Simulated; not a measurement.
# SnSe4Cu2Hg, a composed functional +U: a self-consistent calculation at fixed positions

Program: an electronic-structure code (development build), plane waves with its own PAW datasets. The cell is strained, with displaced atoms. It was generated, and needn't be a real material.

## Input

Lengths are in Å, energies in eV and positions fractional. Keys for the starting density, mixing and convergence are left out.

```yaml
crystal:
  lattice:
    - [-0.017246, 5.727168, 0.136411]
    - [5.794391, -0.017246, -0.080001]
    - [2.966929, 2.721355, -5.810564]
  atoms:
    - { symbol: Sn, position: [0.45787, 0.505922, 0.987013] }
    - { symbol: Se, position: [0.392845, 0.39701, 0.722072] }
    - { symbol: Se, position: [0.624421, 0.135089, 0.261462] }
    - { symbol: Se, position: [0.811827, 0.865464, 0.758264] }
    - { symbol: Se, position: [0.12419, 0.634044, 0.25503] }
    - { symbol: Cu, position: [0.719346, 0.188157, 0.543747] }
    - { symbol: Cu, position: [0.317758, 0.803942, 0.458371] }
    - { symbol: Hg, position: [0.997638, 0.956954, 0.993006] }
kpoints:
  mp_grid: { grid: [4, 4, 3], shift: [0.5, 0.5, 0.5] }
magnetization:
  spin_polarized: false
scf:
  occupations: { method: fermi_dirac }
  lower_state_search: "off"
hamiltonian:
  pseudopotentials: { kind: paw }
  xc:
    exchange: { pbe: { weight: 1.0, kappa: 0.526, mu: 0.1988 } }
    correlation: lda
  hubbard:
    projectors: all-electron-ortho-atomic
    sites: [{ species: Hg, l: d, u_eff: 7.67 }]
basis:
  ecutwfc: 420
```

## Result

- Free energy: -55173.8041 eV per cell, -6896.7255 eV per atom (its zero depends on the PAW datasets)
- Energy extrapolated to zero smearing: -55173.8021 eV per cell
- Valence electrons: 136
- k-points at the start of the run: 24
- Spin: not polarised

Electrons near each atom are the smooth valence density's integral over a sphere (radii in Å: Sn 1.40, Se 1.40, Cu 1.40, Hg 1.40). The spheres may overlap, only waves up to 11 Å⁻¹ are summed, and the values aren't ionic charges.

| Atom | Electrons |
|---|---|
| Sn 1 | 12.51 |
| Se 2 | 15.24 |
| Se 3 | 15.27 |
| Se 4 | 15.55 |
| Se 5 | 15.24 |
| Cu 6 | 18.89 |
| Cu 7 | 18.67 |
| Hg 8 | 18.77 |

Eigenvalues of the Hubbard occupation matrices (for one spin):

- Hg 8 5d: 0.99 0.99 1.00 1.00 1.00

Long-wave Fourier components of the smooth valence density, as its integral over the cell times exp(-iG·r), in electrons:

| h k l | d, Å | Re | Im |
|---|---|---|---|
| 0 0 1 | 5.832 | -8.02 | 1.73 |
| 0 1 1 | 5.245 | 1.37 | 5.43 |
| 1 0 0 | 5.235 | -10.0 | 2.78 |
| 0 1 0 | 5.133 | 15.3 | 7.13 |
| 1 0 1 | 5.045 | 5.82 | -6.57 |
| 1 -1 0 | 4.081 | -8.64 | 6.64 |
| 1 1 1 | 4.061 | -5.01 | 4.07 |
| 1 -1 -1 | 3.429 | 57.2 | -52.3 |
| 1 1 0 | 3.355 | 44.4 | 48.7 |
| 1 1 2 | 3.311 | 52.2 | -40.3 |
| 1 0 -1 | 3.288 | 27.1 | 2.19 |
| 0 1 2 | 3.269 | -2.58 | 6.04 |
| 1 -1 1 | 3.265 | 43.6 | 41.5 |
| 0 1 -1 | 3.189 | -9.93 | 6.69 |

This state isn't known to be the ground state.
